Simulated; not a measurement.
# Cu2Se4, r2SCAN: a self-consistent calculation at fixed positions

Program: an electronic-structure code (development build), plane waves with its own PAW datasets. The cell is a known structure type with other elements put in, at an estimated volume. It was generated, and needn't be a real material.

## Input

Lengths are in Å, energies in eV and positions fractional. Keys for the starting density, mixing and convergence are left out.

```yaml
crystal:
  lattice:
    - [1.63854608, 2.83803976, 0.0]
    - [-1.63854608, 2.83803976, 0.0]
    - [0.0, 0.0, 12.74436097]
  atoms:
    - { symbol: Cu, position: [0.3333, 0.3334, 0.25] }
    - { symbol: Cu, position: [0.6666, 0.6667, 0.75] }
    - { symbol: Se, position: [0.3333, 0.3334, 0.623] }
    - { symbol: Se, position: [0.6666, 0.6667, 0.123] }
    - { symbol: Se, position: [0.3333, 0.3334, 0.877] }
    - { symbol: Se, position: [0.6667, 0.6667, 0.377] }
kpoints:
  mp_grid: { grid: [6, 6, 2], shift: [0.0, 0.0, 0.5] }
magnetization:
  spin_polarized: false
scf:
  occupations: { method: cold, width: 0.1593 }
  lower_state_search: "off"
hamiltonian:
  pseudopotentials: { kind: paw }
  xc: r2scan
basis:
  ecutwfc: 500
```

## Result

- Free energy: -35173.7025 eV per cell, -5862.2837 eV per atom (its zero depends on the PAW datasets)
- Energy extrapolated to zero smearing: -35173.6998 eV per cell
- Valence electrons: 102
- k-points at the start of the run: 36
- Spin: not polarised

Electrons near each atom are the smooth valence density's integral over a sphere (radii in Å: Cu 1.40, Se 1.40). The spheres may overlap, only waves up to 11 Å⁻¹ are summed, and the values aren't ionic charges.

| Atom | Electrons |
|---|---|
| Cu 1 | 18.67 |
| Cu 2 | 18.67 |
| Se 3 | 14.86 |
| Se 4 | 14.86 |
| Se 5 | 14.86 |
| Se 6 | 14.86 |

Long-wave Fourier components of the smooth valence density, as its integral over the cell times exp(-iG·r), in electrons:

| h k l | d, Å | Re | Im |
|---|---|---|---|
| 0 0 2 | 6.372 | -33.9 | 0.00 |
| 0 0 4 | 3.186 | -15.2 | 0.00 |
| 0 1 0 | 2.838 | -35.0 | 0.01 |
| 1 0 0 | 2.838 | -35.0 | -0.01 |
| 1 1 0 | 2.838 | -35.0 | 0.00 |
| 0 1 1 | 2.770 | 0.58 | 0.00 |
| 0 1 -1 | 2.770 | -0.58 | 0.00 |
| 1 0 1 | 2.770 | 0.58 | -0.01 |
| 1 0 -1 | 2.770 | -0.59 | 0.00 |
| 1 1 1 | 2.770 | -0.58 | 0.00 |
| 1 1 -1 | 2.770 | 0.59 | -0.01 |
| 0 1 2 | 2.592 | 13.0 | 0.00 |
| 0 1 -2 | 2.592 | 13.0 | 0.00 |
| 1 0 2 | 2.592 | 13.0 | 0.01 |

This state isn't known to be the ground state.
